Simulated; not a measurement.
# Sm6N6, LDA: a self-consistent calculation at fixed positions

Program: an electronic-structure code (development build), plane waves with its own PAW datasets. The cell is a slab in vacuum. It was generated, and needn't be a real material.

## Input

Lengths are in Å, energies in eV and positions fractional. Keys for the starting density, mixing and convergence are left out.

```yaml
crystal:
  lattice:
    - [3.505991, 0.0, 0.0]
    - [1.797583, 3.011481, 0.0]
    - [0.0, 0.0, 32.6066582]
  atoms:
    - { symbol: Sm, position: [0.100079, 0.077372, 0.26068296] }
    - { symbol: Sm, position: [0.412248, 0.386775, 0.34597586] }
    - { symbol: Sm, position: [0.760931, 0.705729, 0.43565269] }
    - { symbol: Sm, position: [0.098226, 0.020149, 0.52152103] }
    - { symbol: Sm, position: [0.442477, 0.316596, 0.60900403] }
    - { symbol: Sm, position: [0.768811, 0.642236, 0.69505818] }
    - { symbol: "N", position: [0.744629, 0.737966, 0.30458217] }
    - { symbol: "N", position: [0.07714, 0.057337, 0.3911668] }
    - { symbol: "N", position: [0.423949, 0.360384, 0.47881764] }
    - { symbol: "N", position: [0.778268, 0.669853, 0.5657207] }
    - { symbol: "N", position: [0.09613, 0.976975, 0.65190148] }
    - { symbol: "N", position: [0.442768, 0.295568, 0.73931705] }
kpoints:
  mp_grid: { grid: [6, 6, 1], shift: [0.0, 0.0, 0.0] }
magnetization:
  spin_polarized: false
scf:
  occupations: { method: fermi_dirac }
  lower_state_search: "off"
hamiltonian:
  pseudopotentials: { kind: paw }
  xc: lda
efield:
  axis: 3
  dipole_correction: true
basis:
  ecutwfc: 420
```

## Result

- Free energy: -50523.5182 eV per cell, -4210.2932 eV per atom (its zero depends on the PAW datasets)
- Energy extrapolated to zero smearing: -50521.5954 eV per cell
- Valence electrons: 126
- k-points at the start of the run: 20
- Spin: not polarised

Electrons near each atom are the smooth valence density's integral over a sphere (radii in Å: Sm 1.40, N 1.02). The spheres may overlap, only waves up to 11 Å⁻¹ are summed, and the values aren't ionic charges.

| Atom | Electrons |
|---|---|
| Sm 1 | 13.85 |
| Sm 2 | 13.88 |
| Sm 3 | 13.85 |
| Sm 4 | 13.87 |
| Sm 5 | 13.88 |
| Sm 6 | 13.80 |
| N 7 | 4.78 |
| N 8 | 4.73 |
| N 9 | 4.78 |
| N 10 | 4.76 |
| N 11 | 4.77 |
| N 12 | 4.38 |

Long-wave Fourier components of the smooth valence density, as the integral over the cell of the density times exp(-iG·r), in electrons:

| h k l | d, Å | Re | Im |
|---|---|---|---|
| 0 0 1 | 32.607 | -76.4 | -5.51 |
| 0 0 2 | 16.303 | -5.35 | -1.03 |
| 0 0 3 | 10.869 | 24.5 | 6.15 |
| 0 0 4 | 8.152 | 5.41 | 1.00 |
| 0 0 5 | 6.521 | -14.7 | -6.10 |
| 0 0 6 | 5.434 | -3.49 | -0.83 |
| 0 0 7 | 4.658 | 8.43 | 4.70 |
| 0 0 8 | 4.076 | 3.66 | 4.12 |
| 0 0 9 | 3.623 | -5.02 | -7.48 |
| 0 0 10 | 3.261 | -4.32 | -9.22 |
| 1 1 0 | 3.050 | -3.35 | -2.03 |
| 1 1 1 | 3.036 | -3.55 | -7.15 |
| 1 1 -1 | 3.036 | 6.97 | 4.33 |
| 0 1 0 | 3.011 | -0.03 | -3.77 |

This state isn't known to be the ground state. Spin polarisation was switched off, and a magnetic state may lie much lower.
